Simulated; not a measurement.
# Pd4I4, PBE: a self-consistent calculation at fixed positions

Program: an electronic-structure code (development build), plane waves with its own PAW datasets. The cell is a known structure type with other elements put in, then strained and with its atoms displaced. It was generated, and needn't be a real material.

## Input

Lengths are in Å, energies in eV and positions fractional. Keys for the starting density, mixing and convergence are left out.

```yaml
crystal:
  lattice:
    - [4.2723, 0.02866, 0.011635]
    - [0.02866, 4.14586, -0.044167]
    - [0.036724, -0.139406, 12.796088]
  atoms:
    - { symbol: Pd, position: [0.047712, 0.048637, 0.011063] }
    - { symbol: Pd, position: [0.491876, 0.013793, 0.491327] }
    - { symbol: Pd, position: [0.472847, 0.527038, 0.992019] }
    - { symbol: Pd, position: [0.982032, 0.483225, 0.494498] }
    - { symbol: I, position: [0.25849, 0.261959, 0.157652] }
    - { symbol: I, position: [0.263246, 0.23246, 0.643198] }
    - { symbol: I, position: [0.756718, 0.739149, 0.357816] }
    - { symbol: I, position: [0.758179, 0.772052, 0.840488] }
kpoints:
  mp_grid: { grid: [4, 4, 2], shift: [0.0, 0.5, 0.5] }
magnetization:
  spin_polarized: false
scf:
  occupations: { method: fermi_dirac }
  lower_state_search: "off"
hamiltonian:
  pseudopotentials: { kind: paw }
  xc: pbe
basis:
  ecutwfc: 420
```

## Result

- Free energy: -57940.5719 eV per cell, -7242.5715 eV per atom (its zero depends on the PAW datasets)
- Energy extrapolated to zero smearing: -57940.4656 eV per cell
- Valence electrons: 140
- k-points at the start of the run: 16
- Spin: not polarised

Electrons near each atom are the smooth valence density's integral over a sphere (radii in Å: Pd 1.40, I 1.40). The spheres may overlap, only waves up to 11 Å⁻¹ are summed, and the values aren't ionic charges.

| Atom | Electrons |
|---|---|
| Pd 1 | 17.41 |
| Pd 2 | 17.60 |
| Pd 3 | 17.22 |
| Pd 4 | 17.50 |
| I 5 | 15.31 |
| I 6 | 15.30 |
| I 7 | 15.44 |
| I 8 | 15.09 |

Long-wave Fourier components of the smooth valence density, as its integral over the cell times exp(-iG·r), in electrons:

| h k l | d, Å | Re | Im |
|---|---|---|---|
| 0 0 1 | 12.794 | -2.68 | -1.71 |
| 0 0 2 | 6.397 | 45.7 | 2.15 |
| 1 0 0 | 4.272 | -1.06 | -5.76 |
| 0 0 3 | 4.265 | -2.52 | -5.32 |
| 0 1 0 | 4.145 | 0.88 | -4.62 |
| 1 0 1 | 4.059 | -1.70 | -9.06 |
| 1 0 -1 | 4.045 | 1.52 | -6.09 |
| 0 1 -1 | 3.968 | 1.52 | -1.44 |
| 0 1 1 | 3.918 | -2.28 | 2.58 |
| 1 0 2 | 3.562 | -44.0 | -6.41 |
| 1 0 -2 | 3.543 | 43.1 | -4.30 |
| 0 1 -2 | 3.513 | 42.3 | -1.97 |
| 0 1 2 | 3.445 | -43.6 | -6.44 |
| 0 0 4 | 3.198 | 14.2 | 3.30 |

This state isn't known to be the ground state.
